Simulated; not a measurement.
# Sn2P2O6H2, PBE: a self-consistent calculation at fixed positions

Program: an electronic-structure code (development build), plane waves with its own PAW datasets. The cell is disordered. It was generated, and needn't be a real material.

## Input

Lengths are in Å, energies in eV and positions fractional. Keys for the starting density, mixing and convergence are left out.

```yaml
crystal:
  lattice:
    - [6.089442, -0.17537, 0.40659]
    - [0.051231, 5.525404, 0.453798]
    - [-0.566172, -1.3106, 5.573596]
  atoms:
    - { symbol: Sn, position: [0.126619, 0.597823, 0.179099] }
    - { symbol: Sn, position: [0.422713, 0.098505, 0.162272] }
    - { symbol: P, position: [0.628405, 0.590579, 0.09228] }
    - { symbol: P, position: [0.922366, 0.108856, 0.269954] }
    - { symbol: O, position: [0.039759, 0.978494, 0.810351] }
    - { symbol: O, position: [0.783781, 0.215382, 0.684907] }
    - { symbol: O, position: [0.886643, 0.607053, 0.75643] }
    - { symbol: O, position: [0.718459, 0.831217, 0.517797] }
    - { symbol: O, position: [0.34303, 0.359325, 0.787609] }
    - { symbol: O, position: [0.474859, 0.525179, 0.489975] }
    - { symbol: H, position: [0.494986, 0.755306, 0.780461] }
    - { symbol: H, position: [0.118909, 0.448207, 0.57192] }
kpoints:
  mp_grid: { grid: [3, 4, 3], shift: [0.5, 0.5, 0.0] }
magnetization:
  spin_polarized: false
scf:
  occupations: { method: fermi_dirac }
  lower_state_search: "off"
hamiltonian:
  pseudopotentials: { kind: paw }
  xc: pbe
basis:
  ecutwfc: 420
```

## Result

- Free energy: -16967.7336 eV per cell, -1413.9778 eV per atom (its zero depends on the PAW datasets)
- Energy extrapolated to zero smearing: -16967.5848 eV per cell
- Valence electrons: 76
- k-points at the start of the run: 18
- Spin: not polarised

Electrons near each atom are the smooth valence density's integral over a sphere (radii in Å: Sn 1.40, P 1.39, O 0.95, H 0.66). The spheres may overlap, only waves up to 11 Å⁻¹ are summed, and the values aren't ionic charges.

| Atom | Electrons |
|---|---|
| Sn 1 | 11.90 |
| Sn 2 | 11.88 |
| P 3 | 3.80 |
| P 4 | 3.79 |
| O 5 | 5.16 |
| O 6 | 5.13 |
| O 7 | 5.18 |
| O 8 | 5.18 |
| O 9 | 5.24 |
| O 10 | 5.23 |
| H 11 | 0.39 |
| H 12 | 0.38 |

Long-wave Fourier components of the smooth valence density, as its integral over the cell times exp(-iG·r), in electrons:

| h k l | d, Å | Re | Im |
|---|---|---|---|
| 1 0 0 | 6.102 | -0.57 | -2.42 |
| 0 0 1 | 5.687 | 3.34 | -3.18 |
| 0 1 0 | 5.482 | -4.86 | 0.34 |
| 0 1 -1 | 4.278 | -0.70 | -1.02 |
| 1 0 -1 | 4.223 | 13.9 | -17.4 |
| 1 -1 0 | 4.115 | 1.94 | -3.35 |
| 1 0 1 | 4.101 | -8.07 | -4.82 |
| 1 1 0 | 4.042 | -5.06 | 13.2 |
| 0 1 1 | 3.682 | 5.24 | -3.91 |
| 1 1 -1 | 3.516 | -9.70 | -6.29 |
| 1 -1 1 | 3.490 | -8.43 | 2.82 |
| 1 -1 -1 | 3.197 | -6.63 | -22.5 |
| 1 1 1 | 3.110 | -1.39 | 9.60 |
| 2 0 0 | 3.051 | 4.81 | 5.45 |

This state isn't known to be the ground state.
